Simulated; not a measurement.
# Ir6Sn5B2, a composed functional: a self-consistent calculation at fixed positions

Program: an electronic-structure code (development build), plane waves with its own PAW datasets. The cell is strained, with displaced atoms. It was generated, and needn't be a real material.

## Input

Lengths are in Å, energies in eV and positions fractional. Keys for the starting density, mixing and convergence are left out.

```yaml
crystal:
  lattice:
    - [6.408809, 0.079978, 0.060332]
    - [-3.135141, 5.626345, -0.043526]
    - [0.051197, -0.01309, 5.543506]
  atoms:
    - { symbol: Ir, position: [0.250233, 0.00435, 0.243418] }
    - { symbol: Ir, position: [0.748359, 0.750166, 0.745046] }
    - { symbol: Ir, position: [0.987983, 0.251394, 0.266112] }
    - { symbol: Ir, position: [0.24892, 0.99391, 0.739219] }
    - { symbol: Ir, position: [0.757188, 0.733846, 0.255296] }
    - { symbol: Ir, position: [0.994082, 0.240094, 0.739222] }
    - { symbol: Sn, position: [0.325199, 0.686694, 0.492405] }
    - { symbol: Sn, position: [0.676692, 0.325975, 0.497835] }
    - { symbol: Sn, position: [0.005793, 0.600193, 0.009004] }
    - { symbol: Sn, position: [0.599364, 0.991187, 0.012478] }
    - { symbol: Sn, position: [0.404364, 0.418459, 0.003427] }
    - { symbol: B, position: [0.99292, 0.988243, 0.978008] }
    - { symbol: B, position: [0.009171, 0.024234, 0.509478] }
kpoints:
  mp_grid: { grid: [3, 3, 3], shift: [0.0, 0.5, 0.5] }
magnetization:
  spin_polarized: false
scf:
  occupations: { method: fermi_dirac }
  lower_state_search: "off"
hamiltonian:
  pseudopotentials: { kind: paw }
  xc: { exchange: { rpbe: 0.46, pbe: 0.54 }, correlation: pbe }
basis:
  ecutwfc: 420
```

## Result

- Free energy: -102103.4692 eV per cell, -7854.1130 eV per atom (its zero depends on the PAW datasets)
- Energy extrapolated to zero smearing: -102103.4313 eV per cell
- Valence electrons: 178
- k-points at the start of the run: 14
- Spin: not polarised

Electrons near each atom are the smooth valence density's integral over a sphere (radii in Å: Ir 1.40, Sn 1.40, B 1.15). The spheres may overlap, only waves up to 11 Å⁻¹ are summed, and the values aren't ionic charges.

| Atom | Electrons |
|---|---|
| Ir 1 | 16.43 |
| Ir 2 | 16.44 |
| Ir 3 | 16.46 |
| Ir 4 | 16.47 |
| Ir 5 | 16.38 |
| Ir 6 | 16.59 |
| Sn 7 | 12.34 |
| Sn 8 | 12.40 |
| Sn 9 | 12.65 |
| Sn 10 | 12.61 |
| Sn 11 | 12.49 |
| B 12 | 3.59 |
| B 13 | 3.77 |

Long-wave Fourier components of the smooth valence density, as its integral over the cell times exp(-iG·r), in electrons:

| h k l | d, Å | Re | Im |
|---|---|---|---|
| 0 1 0 | 5.665 | 15.2 | 2.11 |
| 1 0 0 | 5.637 | 16.3 | 1.47 |
| 0 0 1 | 5.543 | 7.71 | -2.04 |
| 1 -1 0 | 5.519 | 11.0 | -0.52 |
| 1 0 1 | 3.980 | 0.97 | -0.26 |
| 0 1 -1 | 3.972 | 1.63 | 0.27 |
| 0 1 1 | 3.952 | 1.03 | 5.55 |
| 1 -1 1 | 3.948 | 3.92 | 2.42 |
| 1 0 -1 | 3.925 | 0.02 | -0.99 |
| 1 -1 -1 | 3.875 | 7.10 | -2.35 |
| 1 1 0 | 3.289 | -9.58 | -26.9 |
| 1 -2 0 | 3.219 | -15.6 | -23.3 |
| 2 -1 0 | 3.203 | -13.2 | 24.3 |
| 1 1 1 | 2.835 | -24.0 | 20.4 |

This state isn't known to be the ground state.
